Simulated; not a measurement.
# S4Ge4, r2SCAN: a self-consistent calculation at fixed positions

Program: an electronic-structure code (development build), plane waves with its own PAW datasets. The cell is a known structure type with other elements put in, at an estimated volume. It was generated, and needn't be a real material.

## Input

Lengths are in Å, energies in eV and positions fractional. Keys for the starting density, mixing and convergence are left out.

```yaml
crystal:
  lattice:
    - [10.398038, 0.0, 0.0]
    - [0.0, 3.681499, 0.0]
    - [0.0, 0.0, 4.218918]
  atoms:
    - { symbol: S, position: [0.1465, 0.75, 0.4976] }
    - { symbol: S, position: [0.3535, 0.25, 0.9976] }
    - { symbol: S, position: [0.6465, 0.75, 0.0024] }
    - { symbol: S, position: [0.8535, 0.25, 0.5024] }
    - { symbol: Ge, position: [0.37899, 0.75, 0.6113] }
    - { symbol: Ge, position: [0.12101, 0.25, 0.1113] }
    - { symbol: Ge, position: [0.87899, 0.75, 0.8887] }
    - { symbol: Ge, position: [0.62101, 0.25, 0.3887] }
kpoints:
  mp_grid: { grid: [2, 5, 4], shift: [0.0, 0.5, 0.5] }
magnetization:
  spin_polarized: false
scf:
  occupations: { method: gaussian, width: 0.0962 }
  lower_state_search: "off"
hamiltonian:
  pseudopotentials: { kind: paw }
  xc: r2scan
basis:
  ecutwfc: 500
```

## Result

- Free energy: -20836.7218 eV per cell, -2604.5902 eV per atom (its zero depends on the PAW datasets)
- Energy extrapolated to zero smearing: -20836.7218 eV per cell
- Valence electrons: 80
- k-points at the start of the run: 12
- Spin: not polarised

Electrons near each atom are the smooth valence density's integral over a sphere (radii in Å: S 1.32, Ge 1.40). The spheres may overlap, only waves up to 11 Å⁻¹ are summed, and the values aren't ionic charges.

| Atom | Electrons |
|---|---|
| S 1 | 5.36 |
| S 2 | 5.36 |
| S 3 | 5.36 |
| S 4 | 5.36 |
| Ge 5 | 12.70 |
| Ge 6 | 12.70 |
| Ge 7 | 12.70 |
| Ge 8 | 12.70 |

Long-wave Fourier components of the smooth valence density, as its integral over the cell times exp(-iG·r), in electrons:

| h k l | d, Å | Re | Im |
|---|---|---|---|
| 2 0 0 | 5.199 | -2.31 | 0.00 |
| 1 0 1 | 3.909 | 15.3 | 0.00 |
| 1 0 -1 | 3.909 | 15.3 | 0.00 |
| 2 0 1 | 3.276 | -25.9 | 0.00 |
| 2 0 -1 | 3.276 | 25.9 | 0.00 |
| 2 1 0 | 3.005 | -28.2 | 0.00 |
| 2 -1 0 | 3.005 | 28.2 | 0.00 |
| 0 1 1 | 2.774 | -23.3 | 0.00 |
| 0 1 -1 | 2.774 | 23.3 | 0.00 |
| 1 1 1 | 2.680 | -25.8 | 0.00 |
| 1 1 -1 | 2.680 | -25.8 | 0.00 |
| 1 -1 1 | 2.680 | 25.8 | 0.00 |
| 1 -1 -1 | 2.680 | 25.8 | 0.00 |
| 3 0 1 | 2.678 | -9.90 | 0.00 |

This state isn't known to be the ground state.
